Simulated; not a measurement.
# CsCdBr3, revPBE0: a self-consistent calculation at fixed positions

Program: an electronic-structure code (development build), plane waves with its own PAW datasets. The cell matches entry 1010122 of the Crystallography Open Database, at 1.042 times its volume per atom.

## Input

Lengths are in Å, energies in eV and positions fractional. Keys for the starting density, mixing and convergence are left out.

```yaml
crystal:
  lattice:
    - [5.404119, 0.0, 0.0]
    - [0.0, 5.404119, 0.0]
    - [0.0, 0.0, 5.404119]
  atoms:
    - { symbol: Cs, position: [0.0, 0.0, 0.0] }
    - { symbol: Cd, position: [0.5, 0.5, 0.5] }
    - { symbol: Br, position: [0.0, 0.5, 0.5] }
    - { symbol: Br, position: [0.5, 0.0, 0.5] }
    - { symbol: Br, position: [0.5, 0.5, 0.0] }
kpoints:
  mp_grid: { grid: [2, 2, 2], shift: [0, 0, 0] }
magnetization:
  spin_polarized: false
scf:
  occupations: { method: methfessel_paxton, width: 0.1141 }
hamiltonian:
  pseudopotentials: { kind: paw }
  xc: revpbe0
basis:
  ecutwfc: 420
```

## Result

The hybrid ran on the mesh above. Its free energy and density were then corrected to a 4×4×4 mesh, by adding the change that a revPBE run showed between the two meshes.

- Free energy: -22313.1916 eV per cell, -4462.6383 eV per atom (its zero depends on the PAW datasets)
- Valence electrons: 50
- k-points at the start of the run: 4
- Spin: not polarised

Electrons near each atom are the smooth valence density's integral over a sphere (radii in Å: Cs 1.40, Cd 1.40, Br 1.40). The spheres may overlap, only waves up to 11 Å⁻¹ are summed, and the values aren't ionic charges.

| Atom | Electrons |
|---|---|
| Cs 1 | 6.70 |
| Cd 2 | 18.63 |
| Br 3 | 6.17 |
| Br 4 | 6.17 |
| Br 5 | 6.17 |

Long-wave Fourier components of the smooth valence density, as the integral over the cell of the density times exp(-iG·r), in electrons:

| h k l | d, Å | Re | Im |
|---|---|---|---|
| 0 0 1 | 5.404 | -16.5 | 0.00 |
| 0 1 0 | 5.404 | -16.5 | 0.00 |
| 1 0 0 | 5.404 | -16.5 | 0.00 |
| 0 1 1 | 3.821 | 15.5 | 0.00 |
| 0 1 -1 | 3.821 | 15.5 | 0.00 |
| 1 0 1 | 3.821 | 15.5 | 0.00 |
| 1 0 -1 | 3.821 | 15.5 | 0.00 |
| 1 1 0 | 3.821 | 15.5 | 0.00 |
| 1 -1 0 | 3.821 | 15.5 | 0.00 |
| 1 1 1 | 3.120 | -1.23 | 0.00 |
| 1 1 -1 | 3.120 | -1.23 | 0.00 |
| 1 -1 1 | 3.120 | -1.23 | 0.00 |
| 1 -1 -1 | 3.120 | -1.23 | 0.00 |
| 0 0 2 | 2.702 | 21.7 | 0.00 |

This state isn't known to be the ground state.
